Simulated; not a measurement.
# SC2NCl3, BLYP: a self-consistent calculation at fixed positions

Program: an electronic-structure code (development build), plane waves with its own PAW datasets. The system is an isolated atom, molecule or cluster in a periodic box.

## Input

Lengths are in Å, energies in eV and positions fractional. Keys for the starting density, mixing and convergence are left out.

```yaml
crystal:
  lattice:
    - [13.793321, 0.0, 0.0]
    - [0.0, 13.249257, 0.0]
    - [0.0, 0.0, 13.41552]
  atoms:
    - { symbol: S, position: [0.543142457, 0.375714213, 0.628942129] }
    - { symbol: C, position: [0.484346868, 0.440774063, 0.552055798] }
    - { symbol: "N", position: [0.531530261, 0.525535893, 0.499352635] }
    - { symbol: C, position: [0.587671447, 0.514946648, 0.425624969] }
    - { symbol: Cl, position: [0.360894559, 0.408915911, 0.525692927] }
    - { symbol: Cl, position: [0.614879583, 0.393102994, 0.374216528] }
    - { symbol: Cl, position: [0.639105441, 0.624285787, 0.371057871] }
kpoints:
  mp_grid: { grid: [1, 1, 1], shift: [0.0, 0.0, 0.0] }
magnetization:
  spin_polarized: false
scf:
  occupations: { method: fixed }
  lower_state_search: "off"
hamiltonian:
  pseudopotentials: { kind: paw }
  xc: blyp
basis:
  ecutwfc: 420
```

## Result

- Free energy: -5048.2010 eV per cell, -721.1716 eV per atom (its zero depends on the PAW datasets)
- Valence electrons: 40
- k-points at the start of the run: 1
- Spin: not polarised

Electrons near each atom are the smooth valence density's integral over a sphere (radii in Å: S 1.32, C 1.06, N 1.02, Cl 1.28). The spheres may overlap, only waves up to 11 Å⁻¹ are summed, and the values aren't ionic charges.

| Atom | Electrons |
|---|---|
| S 1 | 5.71 |
| C 2 | 4.35 |
| N 3 | 5.38 |
| C 4 | 4.55 |
| Cl 5 | 6.27 |
| Cl 6 | 6.26 |
| Cl 7 | 6.27 |

Long-wave Fourier components of the smooth valence density, as its integral over the cell times exp(-iG·r), in electrons:

| h k l | d, Å | Re | Im |
|---|---|---|---|
| 1 0 0 | 13.793 | -31.2 | 8.57 |
| 0 0 1 | 13.415 | -32.0 | -4.86 |
| 0 1 0 | 13.249 | -32.1 | -7.40 |
| 1 0 1 | 9.617 | 32.6 | -2.70 |
| 1 0 -1 | 9.617 | 17.8 | -7.04 |
| 1 1 0 | 9.555 | 22.4 | 0.09 |
| 1 -1 0 | 9.555 | 28.3 | -12.7 |
| 0 1 1 | 9.427 | 30.6 | 9.81 |
| 0 1 -1 | 9.427 | 21.7 | 2.22 |
| 1 1 1 | 7.783 | -27.1 | -2.24 |
| 1 1 -1 | 7.783 | -8.87 | -0.46 |
| 1 -1 1 | 7.783 | -25.8 | 5.82 |
| 1 -1 -1 | 7.783 | -21.5 | 11.3 |
| 2 0 0 | 6.897 | 12.3 | -12.8 |

This state isn't known to be the ground state.
